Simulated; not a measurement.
# YRh3B, LDA with spin-orbit coupling: a self-consistent calculation at fixed positions

Program: an electronic-structure code (development build), plane waves with its own PAW datasets. The cell matches entry 1511319 of the Crystallography Open Database, at 0.977 times its volume per atom.

## Input

Lengths are in Å, energies in eV and positions fractional. Keys for the starting density, mixing and convergence are left out.

```yaml
crystal:
  lattice:
    - [4.131948, 0.0, 0.0]
    - [0.0, 4.131948, 0.0]
    - [0.0, 0.0, 4.131948]
  atoms:
    - { symbol: "Y", position: [0.0, 0.0, 0.0] }
    - { symbol: Rh, position: [0.0, 0.5, 0.5], spin: 1, spin_axis: [0.0, 0.0, 1.0] }
    - { symbol: Rh, position: [0.5, 0.0, 0.5], spin: 1, spin_axis: [0.0, 0.0, 1.0] }
    - { symbol: Rh, position: [0.5, 0.5, 0.0], spin: 1, spin_axis: [0.0, 0.0, 1.0] }
    - { symbol: B, position: [0.5, 0.5, 0.5] }
kpoints:
  mp_grid: { grid: [4, 4, 4], shift: [0.5, 0.5, 0.5] }
magnetization:
  noncollinear: true
  spin_orbit: true
scf:
  occupations: { method: fermi_dirac, width: 0.0363 }
hamiltonian:
  pseudopotentials: { kind: paw_fr }
  xc: lda
basis:
  ecutwfc: 420
```

## Result

- Free energy: -22741.1160 eV per cell, -4548.2232 eV per atom (its zero depends on the PAW datasets)
- Energy extrapolated to zero smearing: -22741.1056 eV per cell
- Valence electrons: 65
- k-points at the start of the run: 6
- Spin: spinor wavefunctions, with every site's spin moment under 0.01 μB

Electrons near each atom are the smooth valence density's integral over a sphere (radii in Å: Y 1.40, Rh 1.40, B 1.15). The spheres may overlap, only waves up to 11 Å⁻¹ are summed, and the values aren't ionic charges.

| Atom | Electrons |
|---|---|
| Y 1 | 9.08 |
| Rh 2 | 16.57 |
| Rh 3 | 16.57 |
| Rh 4 | 16.57 |
| B 5 | 3.56 |

Long-wave Fourier components of the smooth valence density, as its integral over the cell times exp(-iG·r), in electrons:

| h k l | d, Å | Re | Im |
|---|---|---|---|
| 0 0 1 | 4.132 | -7.97 | 0.00 |
| 0 1 0 | 4.132 | -7.97 | 0.00 |
| 1 0 0 | 4.132 | -7.97 | 0.00 |
| 0 1 1 | 2.922 | -4.09 | 0.00 |
| 0 1 -1 | 2.922 | -4.09 | 0.00 |
| 1 0 1 | 2.922 | -4.09 | 0.00 |
| 1 0 -1 | 2.922 | -4.09 | 0.00 |
| 1 1 0 | 2.922 | -4.09 | 0.00 |
| 1 -1 0 | 2.922 | -4.09 | 0.00 |
| 1 1 1 | 2.386 | 28.4 | 0.00 |
| 1 1 -1 | 2.386 | 28.4 | 0.00 |
| 1 -1 1 | 2.386 | 28.4 | 0.00 |
| 1 -1 -1 | 2.386 | 28.4 | 0.00 |
| 0 0 2 | 2.066 | 24.5 | 0.00 |

This state isn't known to be the ground state.
